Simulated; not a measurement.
# Zn2CuAs2O8, r2SCAN: a self-consistent calculation at fixed positions

Program: an electronic-structure code (development build), plane waves with its own PAW datasets. The cell matches entry 9008183 of the Crystallography Open Database, at 1.027 times its volume per atom.

## Input

Lengths are in Å, energies in eV and positions fractional. Keys for the starting density, mixing and convergence are left out.

```yaml
crystal:
  lattice:
    - [5.135288, 0.0, 0.0]
    - [0.475049, 6.793472, 0.0]
    - [-2.046266, -1.777839, 4.609138]
  atoms:
    - { symbol: Zn, position: [0.2285, 0.1858, 0.7347] }
    - { symbol: Zn, position: [0.7715, 0.8142, 0.2653] }
    - { symbol: Cu, position: [0.5, 0.5, 0.5] }
    - { symbol: As, position: [0.8652, 0.275, 0.1384] }
    - { symbol: As, position: [0.1348, 0.725, 0.8616] }
    - { symbol: O, position: [0.1774, 0.3353, 0.1255] }
    - { symbol: O, position: [0.8226, 0.6647, 0.8745] }
    - { symbol: O, position: [0.9097, 0.1217, 0.3352] }
    - { symbol: O, position: [0.0903, 0.8783, 0.6648] }
    - { symbol: O, position: [0.6455, 0.1573, 0.8019] }
    - { symbol: O, position: [0.3545, 0.8427, 0.1981] }
    - { symbol: O, position: [0.728, 0.5055, 0.292] }
    - { symbol: O, position: [0.272, 0.4945, 0.708] }
kpoints:
  mp_grid: { grid: [4, 3, 4], shift: [0.0, 0.0, 0.0] }
magnetization:
  spin_polarized: false
scf:
  occupations: { method: tetrahedron }
  lower_state_search: "off"
hamiltonian:
  pseudopotentials: { kind: paw }
  xc: r2scan
basis:
  ecutwfc: 500
```

## Result

- Free energy: -27557.0637 eV per cell, -2119.7741 eV per atom (its zero depends on the PAW datasets)
- Valence electrons: 121
- k-points at the start of the run: 26
- Spin: not polarised

Electrons near each atom are the smooth valence density's integral over a sphere (radii in Å: Zn 1.40, Cu 1.40, As 1.40, O 0.95). The spheres may overlap, only waves up to 11 Å⁻¹ are summed, and the values aren't ionic charges.

| Atom | Electrons |
|---|---|
| Zn 1 | 11.32 |
| Zn 2 | 11.32 |
| Cu 3 | 18.84 |
| As 4 | 16.80 |
| As 5 | 16.80 |
| O 6 | 5.79 |
| O 7 | 5.79 |
| O 8 | 5.84 |
| O 9 | 5.84 |
| O 10 | 5.83 |
| O 11 | 5.83 |
| O 12 | 5.81 |
| O 13 | 5.81 |

Long-wave Fourier components of the smooth valence density, as its integral over the cell times exp(-iG·r), in electrons:

| h k l | d, Å | Re | Im |
|---|---|---|---|
| 0 1 0 | 6.338 | -15.9 | 0.00 |
| 1 0 0 | 4.730 | 7.78 | 0.00 |
| 0 0 1 | 4.609 | -0.26 | 0.00 |
| 0 1 -1 | 4.597 | 14.2 | 0.00 |
| 1 0 -1 | 4.206 | -9.64 | 0.00 |
| 1 1 -1 | 4.016 | 7.37 | 0.00 |
| 1 -1 0 | 3.941 | 14.5 | 0.00 |
| 1 1 0 | 3.656 | 17.9 | 0.00 |
| 0 1 1 | 3.217 | 6.41 | 0.00 |
| 0 2 -1 | 3.205 | -55.5 | 0.00 |
| 0 2 0 | 3.169 | -14.7 | 0.00 |
| 1 -1 -1 | 3.149 | -46.0 | 0.00 |
| 1 2 -1 | 2.920 | 20.6 | 0.00 |
| 1 -1 1 | 2.862 | -9.91 | 0.00 |

This state isn't known to be the ground state.
